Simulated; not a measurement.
# BaNd2NiH5, PBE +U: a self-consistent calculation at fixed positions

Program: an electronic-structure code (development build), plane waves with its own PAW datasets. The cell is a known structure type with other elements put in, at an estimated volume. It was generated, and needn't be a real material.

## Input

Lengths are in Å, energies in eV and positions fractional. Keys for the starting density, mixing and convergence are left out.

```yaml
crystal:
  lattice:
    - [0.0, 5.7963914, 0.0]
    - [3.78820962, 0.0, 0.0]
    - [1.89410481, 2.8981952, -5.70229379]
  atoms:
    - { symbol: Ba, position: [0.5, 0.0, 0.0], spin: 0.0 }
    - { symbol: Nd, position: [0.2028, 0.2028, 0.5944], spin: 3.0 }
    - { symbol: Nd, position: [0.7972, 0.7972, 0.4056], spin: 3.0 }
    - { symbol: Ni, position: [0.0, 0.5, 0.0], spin: 2.0 }
    - { symbol: H, position: [0.3905, 0.6487, 0.7026], spin: 0.0 }
    - { symbol: H, position: [0.9069, 0.6487, 0.7026], spin: 0.0 }
    - { symbol: H, position: [0.6095, 0.3513, 0.2974], spin: 0.0 }
    - { symbol: H, position: [0.0931, 0.3513, 0.2974], spin: 0.0 }
    - { symbol: H, position: [0.0, 0.0, 0.0], spin: 0.0 }
kpoints:
  mp_grid: { grid: [4, 5, 3], shift: [0.5, 0.0, 0.5] }
magnetization:
  spin_polarized: true
scf:
  occupations: { method: fermi_dirac }
hamiltonian:
  pseudopotentials: { kind: paw }
  xc: pbe
  hubbard:
    projectors: all-electron-ortho-atomic
    sites:
      - { species: Nd, l: f, u: 6.33, j: 0.77 }
      - { species: Ni, l: d, u: 7.04, j: 0.5 }
total_charge: 2
basis:
  ecutwfc: 420
```

## Result

- Free energy: -26556.0701 eV per cell, -2950.6745 eV per atom (its zero depends on the PAW datasets)
- Energy extrapolated to zero smearing: -26556.0275 eV per cell
- Valence electrons: 59
- k-points at the start of the run: 30 (the crystal's symmetry wasn't imposed)
- Spin: collinear
- Total spin moment of the cell: about 8.1 μB

Electrons near each atom are the smooth valence density's integral over a sphere (radii in Å: Ba 1.40, Nd 1.40, Ni 1.38, H 0.66). The spheres may overlap, only waves up to 11 Å⁻¹ are summed, and the values aren't ionic charges. The spin moments are the program's own, from other spheres that don't overlap.

| Atom | Electrons | Spin moment, μB |
|---|---|---|
| Ba 1 | 7.25 | 0.04 |
| Nd 2 | 11.35 | 2.92 |
| Nd 3 | 11.35 | 2.92 |
| Ni 4 | 17.29 | 0.89 |
| H 5 | 0.64 | 0.01 |
| H 6 | 0.63 | 0.00 |
| H 7 | 0.64 | 0.01 |
| H 8 | 0.63 | 0.00 |
| H 9 | 0.66 | 0.00 |

Long-wave Fourier components of the smooth valence density, as its integral over the cell times exp(-iG·r), in electrons:

| h k l | d, Å | Re | Im |
|---|---|---|---|
| 0 0 1 | 5.702 | 5.27 | 0.00 |
| 1 0 0 | 5.167 | 16.7 | 0.00 |
| 1 0 1 | 5.167 | 16.7 | 0.00 |
| 0 1 0 | 3.595 | -6.62 | 0.00 |
| 0 1 1 | 3.595 | -6.63 | 0.00 |
| 1 0 -1 | 3.179 | 0.08 | 0.00 |
| 1 1 1 | 3.171 | -3.32 | 0.00 |
| 1 -1 0 | 3.171 | -3.32 | 0.00 |
| 2 0 1 | 2.898 | 26.8 | 0.00 |
| 0 0 2 | 2.851 | 19.3 | 0.00 |
| 1 1 0 | 2.771 | -25.0 | 0.00 |
| 1 -1 -1 | 2.771 | -25.0 | 0.00 |
| 1 -1 1 | 2.771 | -24.9 | 0.00 |
| 1 1 2 | 2.771 | -24.9 | 0.00 |

This state isn't known to be the ground state. An open f shell has many self-consistent states, and a run often ends in a higher one.
